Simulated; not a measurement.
# N2Dy2Bi, PBEsol with spin-orbit coupling: a self-consistent calculation at fixed positions

Program: an electronic-structure code (development build), plane waves with its own PAW datasets. The cell is a known structure type with other elements put in, at an estimated volume. It was generated, and needn't be a real material.

## Input

Lengths are in Å, energies in eV and positions fractional. Keys for the starting density, mixing and convergence are left out.

```yaml
crystal:
  lattice:
    - [0.0, 4.050848, 0.0]
    - [4.050848, 0.0, 0.0]
    - [2.025424, 2.025424, -6.468243]
  atoms:
    - { symbol: "N", position: [0.25, 0.75, 0.5] }
    - { symbol: "N", position: [0.75, 0.25, 0.5] }
    - { symbol: Dy, position: [0.344, 0.344, 0.312], spin: 5, spin_axis: [0.28632, 0.28632, -0.91436] }
    - { symbol: Dy, position: [0.656, 0.656, 0.688], spin: -5, spin_axis: [0.28632, 0.28632, -0.91436] }
    - { symbol: Bi, position: [0.0, 0.0, 0.0] }
kpoints:
  mp_grid: { grid: [5, 5, 3], shift: [0.0, 0.0, 0.0] }
magnetization:
  noncollinear: true
  spin_orbit: true
scf:
  occupations: { method: fermi_dirac }
hamiltonian:
  pseudopotentials: { kind: paw_fr }
  xc: pbesol
basis:
  ecutwfc: 420
```

## Result

- Free energy: -34060.3835 eV per cell, -6812.0767 eV per atom (its zero depends on the PAW datasets)
- Energy extrapolated to zero smearing: -34060.1912 eV per cell
- Valence electrons: 65
- k-points at the start of the run: 40
- Spin: spinor wavefunctions
- Total spin moment of the cell: about (0.0, 0.0, 0.0) μB

Electrons near each atom are the smooth valence density's integral over a sphere (radii in Å: N 1.02, Dy 1.40, Bi 1.40). The spheres may overlap, only waves up to 11 Å⁻¹ are summed, and the values aren't ionic charges. The spin moments are the program's own, under a smooth weight round each atom that overlaps its neighbours', so an atom can show some of a neighbour's spin and they needn't add up to the total.

| Atom | Electrons | Spin moment (x, y, z), μB |
|---|---|---|
| N 1 | 4.66 | 0.00, 0.00, 0.00 |
| N 2 | 4.66 | 0.00, 0.00, 0.00 |
| Dy 3 | 17.83 | 3.29, 3.29, -0.01 |
| Dy 4 | 17.83 | -3.29, -3.29, 0.01 |
| Bi 5 | 12.88 | 0.00, 0.00, 0.00 |

Long-wave Fourier components of the smooth valence density, as its integral over the cell times exp(-iG·r), in electrons:

| h k l | d, Å | Re | Im |
|---|---|---|---|
| 0 0 1 | 6.468 | -10.0 | 0.00 |
| 0 1 0 | 3.866 | -6.29 | 0.00 |
| 0 1 1 | 3.866 | -6.29 | 0.00 |
| 1 0 0 | 3.866 | -6.29 | 0.00 |
| 1 0 1 | 3.866 | -6.29 | 0.00 |
| 0 0 2 | 3.234 | -2.87 | 0.00 |
| 0 1 2 | 2.952 | 32.0 | 0.00 |
| 0 1 -1 | 2.952 | 32.0 | 0.00 |
| 1 0 2 | 2.952 | 32.0 | 0.00 |
| 1 0 -1 | 2.952 | 32.0 | 0.00 |
| 1 1 1 | 2.864 | 25.0 | 0.00 |
| 1 -1 0 | 2.864 | 25.0 | 0.00 |
| 1 1 0 | 2.619 | 4.12 | 0.00 |
| 1 1 2 | 2.619 | 4.12 | 0.00 |

This state isn't known to be the ground state. An open f shell has many self-consistent states, and a run often ends in a higher one.
